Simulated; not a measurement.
# Cu6P2, a composed functional: a self-consistent calculation at fixed positions

Program: an electronic-structure code (development build), plane waves with its own PAW datasets. The cell is strained, with displaced atoms. It was generated, and needn't be a real material.

## Input

Lengths are in Å, energies in eV and positions fractional. Keys for the starting density, mixing and convergence are left out.

```yaml
crystal:
  lattice:
    - [4.149314, 0.012466, -0.022443]
    - [-2.063861, 3.613889, -0.002492]
    - [-0.039412, -0.027809, 7.320334]
  atoms:
    - { symbol: Cu, position: [0.983492, 0.969981, 0.191922] }
    - { symbol: Cu, position: [0.994863, 0.026351, 0.798946] }
    - { symbol: P, position: [0.362086, 0.670222, 0.272548] }
    - { symbol: P, position: [0.666351, 0.329774, 0.715536] }
    - { symbol: Cu, position: [0.36031, 0.675232, 0.574937] }
    - { symbol: Cu, position: [0.639653, 0.315121, 0.432] }
    - { symbol: Cu, position: [0.323977, 0.631087, 0.946019] }
    - { symbol: Cu, position: [0.649358, 0.34157, 0.018636] }
kpoints:
  mp_grid: { grid: [3, 3, 2], shift: [0, 0, 0] }
magnetization:
  spin_polarized: false
scf:
  occupations: { method: fermi_dirac }
hamiltonian:
  pseudopotentials: { kind: paw }
  xc:
    exchange: hjs_pbesol
    correlation: pbesol
    exx: { coeff: 0.298, omega: 0.221 }
basis:
  ecutwfc: 420
```

## Result

The hybrid ran on the mesh above. Its free energy and density were then corrected to a 5×5×3 mesh, by adding the change that a PBEsol run showed between the two meshes.

- Free energy: -41092.4137 eV per cell, -5136.5517 eV per atom (its zero depends on the PAW datasets)
- Valence electrons: 124
- k-points at the start of the run: 10
- Spin: not polarised

Electrons near each atom are the smooth valence density's integral over a sphere (radii in Å: Cu 1.40, P 1.39). The spheres may overlap, only waves up to 11 Å⁻¹ are summed, and the values aren't ionic charges.

| Atom | Electrons |
|---|---|
| Cu 1 | 18.61 |
| Cu 2 | 18.62 |
| P 3 | 4.74 |
| P 4 | 4.97 |
| Cu 5 | 18.71 |
| Cu 6 | 18.81 |
| Cu 7 | 18.75 |
| Cu 8 | 18.75 |

Long-wave Fourier components of the smooth valence density, as its integral over the cell times exp(-iG·r), in electrons:

| h k l | d, Å | Re | Im |
|---|---|---|---|
| 0 0 1 | 7.320 | 12.8 | 4.88 |
| 0 0 2 | 3.660 | 18.0 | 3.63 |
| 0 1 0 | 3.620 | -4.01 | -1.69 |
| 1 0 0 | 3.609 | -7.86 | 1.02 |
| 1 -1 0 | 3.591 | 4.55 | 2.40 |
| 0 1 -1 | 3.255 | 12.2 | 1.59 |
| 1 0 -1 | 3.254 | -1.16 | 0.63 |
| 0 1 1 | 3.235 | -4.51 | -3.86 |
| 1 -1 -1 | 3.231 | 30.0 | 1.09 |
| 1 0 1 | 3.220 | 26.1 | -1.26 |
| 1 -1 1 | 3.217 | -7.19 | -1.51 |
| 1 0 -2 | 2.587 | -38.5 | 3.06 |
| 0 1 -2 | 2.583 | -54.0 | -0.24 |
| 1 -1 -2 | 2.570 | -40.7 | -1.22 |

This state isn't known to be the ground state.
